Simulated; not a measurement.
# Ca2Na2Ge2, r2SCAN0: a self-consistent calculation at fixed positions

Program: an electronic-structure code (development build), plane waves with its own PAW datasets. The cell is a known structure type with other elements put in, at an estimated volume. It was generated, and needn't be a real material.

## Input

Lengths are in Å, energies in eV and positions fractional. Keys for the starting density, mixing and convergence are left out.

```yaml
crystal:
  lattice:
    - [4.696763, 0.0, 0.0]
    - [0.0, 4.696763, 0.0]
    - [0.0, 0.0, 7.711857]
  atoms:
    - { symbol: Ca, position: [0.0, 0.0, 0.0] }
    - { symbol: Ca, position: [0.5, 0.5, 0.0] }
    - { symbol: Na, position: [0.5, 0.0, 0.63839] }
    - { symbol: Na, position: [0.0, 0.5, 0.36161] }
    - { symbol: Ge, position: [0.5, 0.0, 0.22429] }
    - { symbol: Ge, position: [0.0, 0.5, 0.77571] }
kpoints:
  mp_grid: { grid: [2, 2, 1], shift: [0, 0, 0] }
magnetization:
  spin_polarized: false
scf:
  occupations: { method: fermi_dirac, width: 0.1193 }
hamiltonian:
  pseudopotentials: { kind: paw }
  xc: r2scan0
basis:
  ecutwfc: 500
```

## Result

The hybrid ran on the mesh above. Its free energy and density were then corrected to a 4×4×3 mesh, by adding the change that an r2SCAN run showed between the two meshes.

- Free energy: -15223.7822 eV per cell, -2537.2970 eV per atom (its zero depends on the PAW datasets)
- Valence electrons: 66
- k-points at the start of the run: 3
- Spin: not polarised

Electrons near each atom are the smooth valence density's integral over a sphere (radii in Å: Ca 1.40, Na 1.40, Ge 1.40). The spheres may overlap, only waves up to 11 Å⁻¹ are summed, and the values aren't ionic charges.

| Atom | Electrons |
|---|---|
| Ca 1 | 8.47 |
| Ca 2 | 8.47 |
| Na 3 | 8.16 |
| Na 4 | 8.16 |
| Ge 5 | 12.86 |
| Ge 6 | 12.86 |

Long-wave Fourier components of the smooth valence density, as its integral over the cell times exp(-iG·r), in electrons:

| h k l | d, Å | Re | Im |
|---|---|---|---|
| 0 0 1 | 7.712 | 11.1 | 0.00 |
| 0 1 1 | 4.011 | 0.00 | -11.0 |
| 0 1 -1 | 4.011 | 0.00 | 11.0 |
| 1 0 1 | 4.011 | 0.00 | 11.0 |
| 1 0 -1 | 4.011 | 0.00 | -11.0 |
| 0 0 2 | 3.856 | -9.97 | 0.00 |
| 1 1 0 | 3.321 | -22.3 | 0.00 |
| 1 -1 0 | 3.321 | -22.3 | 0.00 |
| 1 1 1 | 3.050 | 16.7 | 0.00 |
| 1 1 -1 | 3.050 | 16.7 | 0.00 |
| 1 -1 1 | 3.050 | 16.7 | 0.00 |
| 1 -1 -1 | 3.050 | 16.7 | 0.00 |
| 0 1 2 | 2.980 | 0.00 | -19.3 |
| 0 1 -2 | 2.980 | 0.00 | 19.3 |

This state isn't known to be the ground state.
